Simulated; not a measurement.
# Tb4Pt4Ga3, PBE: a self-consistent calculation at fixed positions

Program: an electronic-structure code (development build), plane waves with its own PAW datasets. The cell is a crystal's, with a point defect. It was generated, and needn't be a real material.

## Input

Lengths are in Å, energies in eV and positions fractional. Keys for the starting density, mixing and convergence are left out.

```yaml
crystal:
  lattice:
    - [6.525068, -0.068918, 0.04261]
    - [-0.04402, 4.368043, -0.052635]
    - [0.047151, -0.091186, 7.829438]
  atoms:
    - { symbol: Tb, position: [0.981825, 0.196672, 0.702724] }
    - { symbol: Tb, position: [0.53353, 0.740342, 0.19608] }
    - { symbol: Tb, position: [0.462961, 0.263289, 0.797154] }
    - { symbol: Tb, position: [0.037939, 0.758414, 0.301395] }
    - { symbol: Pt, position: [0.194444, 0.266095, 0.121194] }
    - { symbol: Pt, position: [0.283119, 0.740926, 0.587564] }
    - { symbol: Pt, position: [0.703385, 0.264197, 0.40711] }
    - { symbol: Pt, position: [0.779685, 0.754074, 0.900826] }
    - { symbol: Ga, position: [0.327708, 0.272068, 0.428788] }
    - { symbol: Ga, position: [0.164076, 0.738584, 0.91999] }
    - { symbol: Ga, position: [0.673801, 0.788165, 0.586432] }
kpoints:
  mp_grid: { grid: [3, 4, 3], shift: [0.0, 0.0, 0.0] }
magnetization:
  spin_polarized: false
scf:
  occupations: { method: fermi_dirac }
  lower_state_search: "off"
hamiltonian:
  pseudopotentials: { kind: paw }
  xc: pbe
basis:
  ecutwfc: 420
```

## Result

- Free energy: -101205.5060 eV per cell, -9200.5005 eV per atom (its zero depends on the PAW datasets)
- Energy extrapolated to zero smearing: -101203.9101 eV per cell
- Valence electrons: 187
- k-points at the start of the run: 19
- Spin: not polarised

Electrons near each atom are the smooth valence density's integral over a sphere (radii in Å: Tb 1.40, Pt 1.40, Ga 1.40). The spheres may overlap, only waves up to 11 Å⁻¹ are summed, and the values aren't ionic charges.

| Atom | Electrons |
|---|---|
| Tb 1 | 17.01 |
| Tb 2 | 16.97 |
| Tb 3 | 16.97 |
| Tb 4 | 17.04 |
| Pt 5 | 17.06 |
| Pt 6 | 17.23 |
| Pt 7 | 17.11 |
| Pt 8 | 17.06 |
| Ga 9 | 12.50 |
| Ga 10 | 12.25 |
| Ga 11 | 12.33 |

Long-wave Fourier components of the smooth valence density, as its integral over the cell times exp(-iG·r), in electrons:

| h k l | d, Å | Re | Im |
|---|---|---|---|
| 0 0 1 | 7.827 | -13.0 | 5.00 |
| 1 0 0 | 6.524 | -4.12 | -12.2 |
| 1 0 1 | 5.042 | 1.48 | -3.50 |
| 1 0 -1 | 4.982 | 13.9 | -6.55 |
| 0 1 0 | 4.366 | 0.66 | 11.4 |
| 0 0 2 | 3.914 | -11.9 | 6.95 |
| 0 1 -1 | 3.852 | -8.72 | 4.27 |
| 0 1 1 | 3.776 | 3.30 | 16.6 |
| 1 -1 0 | 3.663 | 16.1 | 0.87 |
| 1 1 0 | 3.595 | -3.69 | 10.2 |
| 1 0 2 | 3.374 | -20.6 | 1.08 |
| 1 -1 1 | 3.352 | 14.2 | -1.34 |
| 1 0 -2 | 3.338 | 12.1 | -4.57 |
| 1 -1 -1 | 3.285 | 18.9 | -2.77 |

This state isn't known to be the ground state.
